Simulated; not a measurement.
# Ga2Pd2, PBE: a self-consistent calculation at fixed positions

Program: an electronic-structure code (development build), plane waves with its own PAW datasets. The cell is a known structure type with other elements put in, then strained and with its atoms displaced. It was generated, and needn't be a real material.

## Input

Lengths are in Å, energies in eV and positions fractional. Keys for the starting density, mixing and convergence are left out.

```yaml
crystal:
  lattice:
    - [4.032482, 0.032956, 0.01543]
    - [-1.9877, 3.510957, 0.006333]
    - [0.019296, 0.020286, 5.140862]
  atoms:
    - { symbol: Ga, position: [0.345327, 0.698893, 0.263489] }
    - { symbol: Ga, position: [0.763518, 0.371023, 0.795445] }
    - { symbol: Pd, position: [0.954351, 0.047677, 0.9697] }
    - { symbol: Pd, position: [0.953621, 0.893069, 0.482351] }
kpoints:
  mp_grid: { grid: [5, 5, 4], shift: [0.0, 0.0, 0.0] }
magnetization:
  spin_polarized: false
scf:
  occupations: { method: fermi_dirac }
  lower_state_search: "off"
hamiltonian:
  pseudopotentials: { kind: paw }
  xc: pbe
basis:
  ecutwfc: 420
```

## Result

- Free energy: -21511.6211 eV per cell, -5377.9053 eV per atom (its zero depends on the PAW datasets)
- Energy extrapolated to zero smearing: -21511.5938 eV per cell
- Valence electrons: 62
- k-points at the start of the run: 51
- Spin: not polarised

Electrons near each atom are the smooth valence density's integral over a sphere (radii in Å: Ga 1.40, Pd 1.40). The spheres may overlap, only waves up to 11 Å⁻¹ are summed, and the values aren't ionic charges.

| Atom | Electrons |
|---|---|
| Ga 1 | 12.05 |
| Ga 2 | 12.63 |
| Pd 3 | 17.74 |
| Pd 4 | 17.46 |

Long-wave Fourier components of the smooth valence density, as the integral over the cell of the density times exp(-iG·r), in electrons:

| h k l | d, Å | Re | Im |
|---|---|---|---|
| 0 0 1 | 5.141 | 2.01 | 0.80 |
| 0 1 0 | 3.527 | 12.8 | 6.49 |
| 1 0 0 | 3.525 | 20.3 | 9.19 |
| 1 -1 0 | 3.476 | 9.23 | 4.06 |
| 1 0 1 | 2.922 | -15.6 | 9.68 |
| 0 1 1 | 2.919 | 16.4 | -15.0 |
| 0 1 -1 | 2.898 | -15.6 | -10.9 |
| 1 0 -1 | 2.893 | 16.5 | -3.51 |
| 1 -1 1 | 2.883 | 7.88 | 7.59 |
| 1 -1 -1 | 2.876 | -13.3 | 8.88 |
| 0 0 2 | 2.570 | 4.07 | 11.9 |
| 1 0 2 | 2.087 | 13.6 | 8.25 |
| 0 1 2 | 2.085 | 20.8 | 1.42 |
| 0 1 -2 | 2.070 | 17.7 | -0.90 |

This state isn't known to be the ground state.
